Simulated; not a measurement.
# S6PCu2, r2SCAN: a self-consistent calculation at fixed positions

Program: an electronic-structure code (development build), plane waves with its own PAW datasets. The cell is a crystal's, with a point defect. It was generated, and needn't be a real material.

## Input

Lengths are in Å, energies in eV and positions fractional. Keys for the starting density, mixing and convergence are left out.

```yaml
crystal:
  lattice:
    - [-0.020093, 6.569949, 0.003326]
    - [3.733999, -3.294361, 4.260997]
    - [3.753039, 3.271235, -4.295414]
  atoms:
    - { symbol: S, position: [0.501358, 0.304129, 0.300284] }
    - { symbol: S, position: [0.49386, 0.689351, 0.692038] }
    - { symbol: P, position: [0.652859, 0.659686, 0.342203] }
    - { symbol: Cu, position: [0.978395, 0.731421, 0.743043] }
    - { symbol: Cu, position: [0.992906, 0.260714, 0.258081] }
    - { symbol: S, position: [0.468717, 0.210612, 0.783054] }
    - { symbol: S, position: [0.975112, 0.232612, 0.788792] }
    - { symbol: S, position: [0.537835, 0.776803, 0.207814] }
    - { symbol: S, position: [0.002685, 0.77552, 0.229253] }
kpoints:
  mp_grid: { grid: [4, 3, 3], shift: [0.0, 0.0, 0.0] }
magnetization:
  spin_polarized: false
scf:
  occupations: { method: fermi_dirac }
  lower_state_search: "off"
hamiltonian:
  pseudopotentials: { kind: paw }
  xc: r2scan
basis:
  ecutwfc: 500
```

## Result

- Free energy: -19448.5143 eV per cell, -2160.9460 eV per atom (its zero depends on the PAW datasets)
- Energy extrapolated to zero smearing: -19448.3655 eV per cell
- Valence electrons: 79
- k-points at the start of the run: 19
- Spin: not polarised

Electrons near each atom are the smooth valence density's integral over a sphere (radii in Å: S 1.32, P 1.39, Cu 1.40). The spheres may overlap, only waves up to 11 Å⁻¹ are summed, and the values aren't ionic charges.

| Atom | Electrons |
|---|---|
| S 1 | 5.28 |
| S 2 | 5.30 |
| P 3 | 6.44 |
| Cu 4 | 17.72 |
| Cu 5 | 17.72 |
| S 6 | 4.81 |
| S 7 | 4.81 |
| S 8 | 5.50 |
| S 9 | 5.62 |

Long-wave Fourier components of the smooth valence density, as its integral over the cell times exp(-iG·r), in electrons:

| h k l | d, Å | Re | Im |
|---|---|---|---|
| 0 0 1 | 5.661 | -2.76 | -3.18 |
| 0 1 0 | 5.610 | -5.18 | 2.97 |
| 1 0 0 | 5.214 | 23.2 | 6.62 |
| 1 -1 1 | 5.209 | 23.4 | -1.65 |
| 1 -1 0 | 4.953 | 5.21 | 0.02 |
| 1 0 1 | 4.923 | 4.05 | -0.05 |
| 0 1 -1 | 4.280 | 24.6 | -2.04 |
| 0 1 1 | 3.743 | -20.2 | -1.02 |
| 2 -1 1 | 3.285 | 25.5 | 4.57 |
| 1 0 -1 | 3.249 | 0.07 | -1.46 |
| 1 -1 2 | 3.238 | -0.06 | 1.73 |
| 1 -2 1 | 3.228 | -1.23 | 1.28 |
| 1 1 0 | 3.221 | -3.77 | -2.14 |
| 1 -1 -1 | 3.056 | -25.9 | 0.63 |

This state isn't known to be the ground state.
